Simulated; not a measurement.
# Bi2TlSe4, a composed functional: a self-consistent calculation at fixed positions

Program: an electronic-structure code (development build), plane waves with its own PAW datasets. The cell is a known structure type with other elements put in, at an estimated volume. It was generated, and needn't be a real material.

## Input

Lengths are in Å, energies in eV and positions fractional. Keys for the starting density, mixing and convergence are left out.

```yaml
crystal:
  lattice:
    - [0.0, 6.136303, 0.0]
    - [6.136303, 0.0, 0.0]
    - [3.068152, 3.068152, -5.772941]
  atoms:
    - { symbol: Bi, position: [0.75, 0.25, 0.5] }
    - { symbol: Tl, position: [0.0, 0.0, 0.0] }
    - { symbol: Se, position: [0.403, 0.413, 0.724] }
    - { symbol: Se, position: [0.587, 0.127, 0.276] }
    - { symbol: Se, position: [0.873, 0.863, 0.724] }
    - { symbol: Se, position: [0.137, 0.597, 0.276] }
    - { symbol: Bi, position: [0.5, 0.5, 0.0] }
kpoints:
  mp_grid: { grid: [4, 4, 3], shift: [0.5, 0.5, 0.0] }
magnetization:
  spin_polarized: false
scf:
  occupations: { method: fermi_dirac, width: 0.0289 }
  lower_state_search: "off"
hamiltonian:
  pseudopotentials: { kind: paw }
  xc: { exchange: r2scan, correlation: pbesol }
basis:
  ecutwfc: 500
```

## Result

- Free energy: -58259.3414 eV per cell, -8322.7631 eV per atom (its zero depends on the PAW datasets)
- Energy extrapolated to zero smearing: -58259.3339 eV per cell
- Valence electrons: 107
- k-points at the start of the run: 24
- Spin: not polarised

Electrons near each atom are the smooth valence density's integral over a sphere (radii in Å: Bi 1.40, Tl 1.40, Se 1.40). The spheres may overlap, only waves up to 11 Å⁻¹ are summed, and the values aren't ionic charges.

| Atom | Electrons |
|---|---|
| Bi 1 | 12.96 |
| Tl 2 | 11.26 |
| Se 3 | 15.19 |
| Se 4 | 15.19 |
| Se 5 | 15.19 |
| Se 6 | 15.19 |
| Bi 7 | 12.96 |

Long-wave Fourier components of the smooth valence density, as its integral over the cell times exp(-iG·r), in electrons:

| h k l | d, Å | Re | Im |
|---|---|---|---|
| 0 0 1 | 5.773 | 1.29 | 0.00 |
| 0 1 0 | 5.419 | -5.99 | -10.4 |
| 0 1 1 | 5.419 | -6.00 | 10.4 |
| 1 0 0 | 5.419 | -5.99 | 10.4 |
| 1 0 1 | 5.419 | -5.99 | -10.4 |
| 1 1 1 | 4.339 | 10.0 | 0.00 |
| 1 -1 0 | 4.339 | 10.0 | 0.00 |
| 1 1 0 | 3.469 | 25.8 | 46.3 |
| 1 1 2 | 3.469 | 25.8 | -46.4 |
| 1 -1 1 | 3.469 | 25.8 | 46.3 |
| 1 -1 -1 | 3.469 | 25.8 | -46.3 |
| 0 1 -1 | 3.260 | 3.98 | 9.18 |
| 1 0 -1 | 3.260 | 3.98 | -9.17 |
| 0 1 2 | 3.260 | 3.98 | -9.18 |

This state isn't known to be the ground state.
